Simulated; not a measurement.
# Ge2Ir2Tb, PBE: a self-consistent calculation at fixed positions

Program: an electronic-structure code (development build), plane waves with its own PAW datasets. The cell is a known structure type with other elements put in, at an estimated volume. It was generated, and needn't be a real material.

## Input

Lengths are in Å, energies in eV and positions fractional. Keys for the starting density, mixing and convergence are left out.

```yaml
crystal:
  lattice:
    - [0.0, 4.136607, 0.0]
    - [4.136607, 0.0, 0.0]
    - [2.068304, 2.068304, -5.088846]
  atoms:
    - { symbol: Ge, position: [0.372, 0.372, 0.256] }
    - { symbol: Ge, position: [0.628, 0.628, 0.744] }
    - { symbol: Ir, position: [0.75, 0.25, 0.5] }
    - { symbol: Ir, position: [0.25, 0.75, 0.5] }
    - { symbol: Tb, position: [0.0, 0.0, 0.0] }
kpoints:
  mp_grid: { grid: [5, 5, 4], shift: [0.5, 0.5, 0.0] }
magnetization:
  spin_polarized: false
scf:
  occupations: { method: fermi_dirac }
  lower_state_search: "off"
hamiltonian:
  pseudopotentials: { kind: paw }
  xc: pbe
basis:
  ecutwfc: 420
```

## Result

- Free energy: -42402.7946 eV per cell, -8480.5589 eV per atom (its zero depends on the PAW datasets)
- Energy extrapolated to zero smearing: -42402.3712 eV per cell
- Valence electrons: 81
- k-points at the start of the run: 33
- Spin: not polarised

Electrons near each atom are the smooth valence density's integral over a sphere (radii in Å: Ge 1.40, Ir 1.40, Tb 1.40). The spheres may overlap, only waves up to 11 Å⁻¹ are summed, and the values aren't ionic charges.

| Atom | Electrons |
|---|---|
| Ge 1 | 13.64 |
| Ge 2 | 13.64 |
| Ir 3 | 16.23 |
| Ir 4 | 16.23 |
| Tb 5 | 16.96 |

Long-wave Fourier components of the smooth valence density, as the integral over the cell of the density times exp(-iG·r), in electrons:

| h k l | d, Å | Re | Im |
|---|---|---|---|
| 0 0 1 | 5.089 | -13.3 | 0.00 |
| 0 1 0 | 3.832 | -1.46 | 0.00 |
| 0 1 1 | 3.832 | -1.46 | 0.00 |
| 1 0 0 | 3.832 | -1.46 | 0.00 |
| 1 0 1 | 3.832 | -1.46 | 0.00 |
| 1 1 1 | 2.925 | 11.0 | 0.00 |
| 1 -1 0 | 2.925 | 11.0 | 0.00 |
| 0 1 2 | 2.623 | 23.7 | 0.00 |
| 1 0 2 | 2.623 | 23.7 | 0.00 |
| 0 1 -1 | 2.623 | 23.7 | 0.00 |
| 1 0 -1 | 2.623 | 23.7 | 0.00 |
| 0 0 2 | 2.544 | 8.95 | 0.00 |
| 1 -1 1 | 2.536 | 25.9 | 0.00 |
| 1 1 0 | 2.536 | 25.9 | 0.00 |

This state isn't known to be the ground state. Spin polarisation was switched off, and a magnetic state may lie much lower.
